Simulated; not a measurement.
# Lu4Mg4Pt3O3, r2SCAN: a self-consistent calculation at fixed positions

Program: an electronic-structure code (development build), plane waves with its own PAW datasets. The cell is a stack of two films. It was generated, and needn't be a real material.

## Input

Lengths are in Å, energies in eV and positions fractional. Keys for the starting density, mixing and convergence are left out.

```yaml
crystal:
  lattice:
    - [3.609025, 0.017341, 0.001669]
    - [0.017341, 3.603884, -0.017665]
    - [0.010666, -0.112866, 23.1314]
  atoms:
    - { symbol: Lu, position: [0.462814, 0.029169, 0.119393] }
    - { symbol: Lu, position: [0.422594, 0.967884, 0.284641] }
    - { symbol: Lu, position: [0.509478, 0.978717, 0.451413] }
    - { symbol: Lu, position: [0.451195, 0.973033, 0.605926] }
    - { symbol: Mg, position: [0.949943, 0.558036, 0.044272] }
    - { symbol: Mg, position: [0.888416, 0.548317, 0.198556] }
    - { symbol: Mg, position: [0.885542, 0.597596, 0.357407] }
    - { symbol: Mg, position: [0.014905, 0.518081, 0.531058] }
    - { symbol: Pt, position: [0.04472, 0.342645, 0.705006] }
    - { symbol: Pt, position: [0.583638, 0.799988, 0.81171] }
    - { symbol: Pt, position: [0.121422, 0.357771, 0.934941] }
    - { symbol: O, position: [0.611566, 0.841581, 0.721305] }
    - { symbol: O, position: [0.133339, 0.369808, 0.810253] }
    - { symbol: O, position: [0.583043, 0.772736, 0.909769] }
kpoints:
  mp_grid: { grid: [5, 5, 1], shift: [0.5, 0.0, 0.0] }
magnetization:
  spin_polarized: false
scf:
  occupations: { method: fermi_dirac, width: 0.1312 }
  lower_state_search: "off"
hamiltonian:
  pseudopotentials: { kind: paw }
  xc: r2scan
basis:
  ecutwfc: 500
```

## Result

- Free energy: -105984.2556 eV per cell, -7570.3040 eV per atom (its zero depends on the PAW datasets)
- Energy extrapolated to zero smearing: -105983.9286 eV per cell
- Valence electrons: 212
- k-points at the start of the run: 13
- Spin: not polarised

Electrons near each atom are the smooth valence density's integral over a sphere (radii in Å: Lu 1.40, Mg 1.40, Pt 1.40, O 0.95). The spheres may overlap, only waves up to 11 Å⁻¹ are summed, and the values aren't ionic charges.

| Atom | Electrons |
|---|---|
| Lu 1 | 22.86 |
| Lu 2 | 22.85 |
| Lu 3 | 22.79 |
| Lu 4 | 22.72 |
| Mg 5 | 8.95 |
| Mg 6 | 9.02 |
| Mg 7 | 9.07 |
| Mg 8 | 9.10 |
| Pt 9 | 16.53 |
| Pt 10 | 16.51 |
| Pt 11 | 16.47 |
| O 12 | 5.45 |
| O 13 | 5.37 |
| O 14 | 5.37 |

Long-wave Fourier components of the smooth valence density, as its integral over the cell times exp(-iG·r), in electrons:

| h k l | d, Å | Re | Im |
|---|---|---|---|
| 0 0 1 | 23.131 | -9.28 | 4.17 |
| 0 0 2 | 11.565 | -9.82 | -5.87 |
| 0 0 3 | 7.710 | -6.04 | -0.96 |
| 0 0 4 | 5.783 | -8.17 | -2.31 |
| 0 0 5 | 4.626 | -20.5 | -1.89 |
| 0 0 6 | 3.855 | -20.1 | 45.4 |
| 1 0 0 | 3.609 | -39.3 | -10.1 |
| 0 1 0 | 3.604 | 34.8 | 13.2 |
| 1 0 1 | 3.566 | 20.8 | 14.0 |
| 0 1 -1 | 3.566 | -31.6 | 10.6 |
| 1 0 -1 | 3.565 | 17.3 | -15.9 |
| 0 1 1 | 3.555 | -19.2 | -26.6 |
| 0 1 -2 | 3.450 | 7.90 | 8.74 |
| 1 0 2 | 3.446 | -1.77 | 2.33 |

This state isn't known to be the ground state.
